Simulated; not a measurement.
# Cl6Pt3Sn12Al18, a composed functional: a self-consistent calculation at fixed positions

Program: an electronic-structure code (development build), plane waves with its own PAW datasets. The cell is a slab in vacuum. It was generated, and needn't be a real material.

## Input

Lengths are in Å, energies in eV and positions fractional. Keys for the starting density, mixing and convergence are left out.

```yaml
crystal:
  lattice:
    - [4.527868, 0.0, 0.0]
    - [4.925544, 18.221896, 0.0]
    - [0.0, 0.0, 19.671932]
  atoms:
    - { symbol: Cl, position: [0.13135, 0.291556, 0.161185] }
    - { symbol: Cl, position: [0.545771, 0.27742, 0.334084] }
    - { symbol: Cl, position: [0.090332, 0.243625, 0.547397] }
    - { symbol: Cl, position: [0.869918, 0.678351, 0.180449] }
    - { symbol: Cl, position: [0.43806, 0.658265, 0.392656] }
    - { symbol: Cl, position: [0.892025, 0.657001, 0.572264] }
    - { symbol: Pt, position: [0.793533, 0.997864, 0.095347] }
    - { symbol: Pt, position: [0.2885, 0.961754, 0.273915] }
    - { symbol: Pt, position: [0.72971, 0.952204, 0.458923] }
    - { symbol: Sn, position: [0.558887, 0.393788, 0.094389] }
    - { symbol: Sn, position: [0.063179, 0.379899, 0.294503] }
    - { symbol: Sn, position: [0.558898, 0.363086, 0.48064] }
    - { symbol: Sn, position: [0.003884, 0.595558, 0.049134] }
    - { symbol: Sn, position: [0.446212, 0.57449, 0.227214] }
    - { symbol: Sn, position: [0.932791, 0.564783, 0.429669] }
    - { symbol: Sn, position: [0.225866, 0.193774, 0.016258] }
    - { symbol: Sn, position: [0.690591, 0.192641, 0.224651] }
    - { symbol: Sn, position: [0.155535, 0.162068, 0.41379] }
    - { symbol: Sn, position: [0.393481, 0.791776, 0.132787] }
    - { symbol: Sn, position: [0.875289, 0.777011, 0.333988] }
    - { symbol: Sn, position: [0.356786, 0.757425, 0.513761] }
    - { symbol: Al, position: [0.056925, 0.450463, 0.049607] }
    - { symbol: Al, position: [0.524297, 0.423703, 0.231593] }
    - { symbol: Al, position: [0.980222, 0.400889, 0.426038] }
    - { symbol: Al, position: [0.523562, 0.539112, 0.108043] }
    - { symbol: Al, position: [0.951485, 0.523747, 0.292593] }
    - { symbol: Al, position: [0.414113, 0.51461, 0.498616] }
    - { symbol: Al, position: [0.222684, 0.049275, 0.019181] }
    - { symbol: Al, position: [0.738696, 0.0226, 0.198826] }
    - { symbol: Al, position: [0.229828, 0.003108, 0.386805] }
    - { symbol: Al, position: [0.259365, 0.944216, 0.137152] }
    - { symbol: Al, position: [0.791397, 0.934698, 0.317729] }
    - { symbol: Al, position: [0.279738, 0.921701, 0.505847] }
    - { symbol: Al, position: [0.728445, 0.140719, 0.089192] }
    - { symbol: Al, position: [0.27047, 0.123746, 0.291239] }
    - { symbol: Al, position: [0.706792, 0.110307, 0.475134] }
    - { symbol: Al, position: [0.861309, 0.830188, 0.064486] }
    - { symbol: Al, position: [0.313028, 0.831193, 0.257673] }
    - { symbol: Al, position: [0.848301, 0.812443, 0.452929] }
kpoints:
  mp_grid: { grid: [4, 1, 1], shift: [0.0, 0.5, 0.0] }
magnetization:
  spin_polarized: false
scf:
  occupations: { method: fermi_dirac }
  lower_state_search: "off"
hamiltonian:
  pseudopotentials: { kind: paw }
  xc: { exchange: rpw86, correlation: lyp }
basis:
  ecutwfc: 420
```

## Result

- Free energy: -127057.9745 eV per cell, -3257.8968 eV per atom (its zero depends on the PAW datasets)
- Energy extrapolated to zero smearing: -127057.5662 eV per cell
- Valence electrons: 318
- k-points at the start of the run: 3
- Spin: not polarised

Electrons near each atom are the smooth valence density's integral over a sphere (radii in Å: Cl 1.28, Pt 1.40, Sn 1.40, Al 1.40). The spheres may overlap, only waves up to 11 Å⁻¹ are summed, and the values aren't ionic charges.

| Atom | Electrons |
|---|---|
| Cl 1 | 6.17 |
| Cl 2 | 6.23 |
| Cl 3 | 6.09 |
| Cl 4 | 6.19 |
| Cl 5 | 6.21 |
| Cl 6 | 6.10 |
| Pt 7 | 17.28 |
| Pt 8 | 17.26 |
| Pt 9 | 17.05 |
| Sn 10 | 12.39 |
| Sn 11 | 12.41 |
| Sn 12 | 12.28 |
| Sn 13 | 12.24 |
| Sn 14 | 12.42 |
| Sn 15 | 12.29 |
| Sn 16 | 12.18 |
| Sn 17 | 12.18 |
| Sn 18 | 12.33 |
| Sn 19 | 12.38 |
| Sn 20 | 12.33 |
| Sn 21 | 12.15 |
| Al 22 | 2.10 |
| Al 23 | 2.08 |
| Al 24 | 2.15 |
| Al 25 | 2.28 |
| Al 26 | 2.09 |
| Al 27 | 1.89 |
| Al 28 | 1.86 |
| Al 29 | 2.63 |
| Al 30 | 2.25 |
| Al 31 | 2.35 |
| Al 32 | 2.28 |
| Al 33 | 2.06 |
| Al 34 | 2.04 |
| Al 35 | 2.01 |
| Al 36 | 1.80 |
| Al 37 | 1.81 |
| Al 38 | 2.16 |
| Al 39 | 2.27 |

Long-wave Fourier components of the smooth valence density, as its integral over the cell times exp(-iG·r), in electrons:

| h k l | d, Å | Re | Im |
|---|---|---|---|
| 0 0 1 | 19.672 | -33.9 | -168 |
| 0 1 0 | 18.222 | 6.14 | 2.47 |
| 0 1 1 | 13.368 | 0.40 | -21.4 |
| 0 1 -1 | 13.368 | 1.17 | -7.32 |
| 0 0 2 | 9.836 | 35.8 | -14.6 |
| 0 2 0 | 9.111 | -1.51 | 0.91 |
| 0 1 2 | 8.655 | 3.84 | 4.71 |
| 0 1 -2 | 8.655 | -6.50 | -4.66 |
| 0 2 1 | 8.267 | 22.6 | -22.9 |
| 0 2 -1 | 8.267 | 4.64 | -3.14 |
| 0 2 2 | 6.684 | -4.83 | -7.92 |
| 0 2 -2 | 6.684 | -0.18 | -11.7 |
| 0 0 3 | 6.557 | -27.2 | -41.3 |
| 0 1 3 | 6.170 | 2.32 | -18.4 |

This state isn't known to be the ground state.
